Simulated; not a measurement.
# Be2Au4S4, r2SCAN: a self-consistent calculation at fixed positions

Program: an electronic-structure code (development build), plane waves with its own PAW datasets. The cell is a known structure type with other elements put in, then strained and with its atoms displaced. It was generated, and needn't be a real material.

## Input

Lengths are in Å, energies in eV and positions fractional. Keys for the starting density, mixing and convergence are left out.

```yaml
crystal:
  lattice:
    - [0.207522, 5.552921, 0.046759]
    - [5.960841, 0.207522, -0.040837]
    - [3.125044, 2.833434, -6.03335]
  atoms:
    - { symbol: Be, position: [0.375809, 0.640927, 0.742364] }
    - { symbol: Be, position: [0.682332, 0.379371, 0.233291] }
    - { symbol: Au, position: [0.005032, 0.508936, 0.494358] }
    - { symbol: Au, position: [0.466537, 0.022204, 0.012578] }
    - { symbol: Au, position: [0.98101, 0.989573, 0.494479] }
    - { symbol: Au, position: [0.996636, 0.000489, 0.005029] }
    - { symbol: S, position: [0.118478, 0.386527, 0.249055] }
    - { symbol: S, position: [0.352098, 0.143686, 0.730956] }
    - { symbol: S, position: [0.848929, 0.613544, 0.78023] }
    - { symbol: S, position: [0.60158, 0.887743, 0.255674] }
kpoints:
  mp_grid: { grid: [4, 4, 3], shift: [0.5, 0.0, 0.5] }
magnetization:
  spin_polarized: false
scf:
  occupations: { method: gaussian, width: 0.1875 }
  lower_state_search: "off"
hamiltonian:
  pseudopotentials: { kind: paw }
  xc: r2scan
basis:
  ecutwfc: 500
```

## Result

- Free energy: -56458.4072 eV per cell, -5645.8407 eV per atom (its zero depends on the PAW datasets)
- Energy extrapolated to zero smearing: -56458.3895 eV per cell
- Valence electrons: 104
- k-points at the start of the run: 24
- Spin: not polarised

Electrons near each atom are the smooth valence density's integral over a sphere (radii in Å: Be 1.31, Au 1.40, S 1.32). The spheres may overlap, only waves up to 11 Å⁻¹ are summed, and the values aren't ionic charges.

| Atom | Electrons |
|---|---|
| Be 1 | 0.88 |
| Be 2 | 0.95 |
| Au 3 | 18.21 |
| Au 4 | 18.41 |
| Au 5 | 18.17 |
| Au 6 | 18.42 |
| S 7 | 5.81 |
| S 8 | 5.83 |
| S 9 | 5.58 |
| S 10 | 6.01 |

Long-wave Fourier components of the smooth valence density, as its integral over the cell times exp(-iG·r), in electrons:

| h k l | d, Å | Re | Im |
|---|---|---|---|
| 0 0 1 | 6.035 | 0.18 | -3.12 |
| 0 1 1 | 5.367 | 29.8 | -5.75 |
| 0 1 0 | 5.305 | 29.9 | -0.87 |
| 1 0 0 | 5.069 | 30.4 | -1.65 |
| 1 0 1 | 5.004 | -29.0 | -3.73 |
| 1 1 1 | 4.209 | 0.87 | -3.93 |
| 1 -1 0 | 3.916 | 0.53 | -4.00 |
| 1 1 0 | 3.457 | -11.9 | 1.62 |
| 1 1 2 | 3.448 | 11.3 | 4.47 |
| 0 1 2 | 3.355 | 24.1 | -3.64 |
| 1 -1 -1 | 3.318 | -9.87 | -7.60 |
| 0 1 -1 | 3.311 | 24.6 | -1.07 |
| 1 0 -1 | 3.282 | -24.3 | -2.35 |
| 1 -1 1 | 3.253 | 11.1 | -1.96 |

This state isn't known to be the ground state.
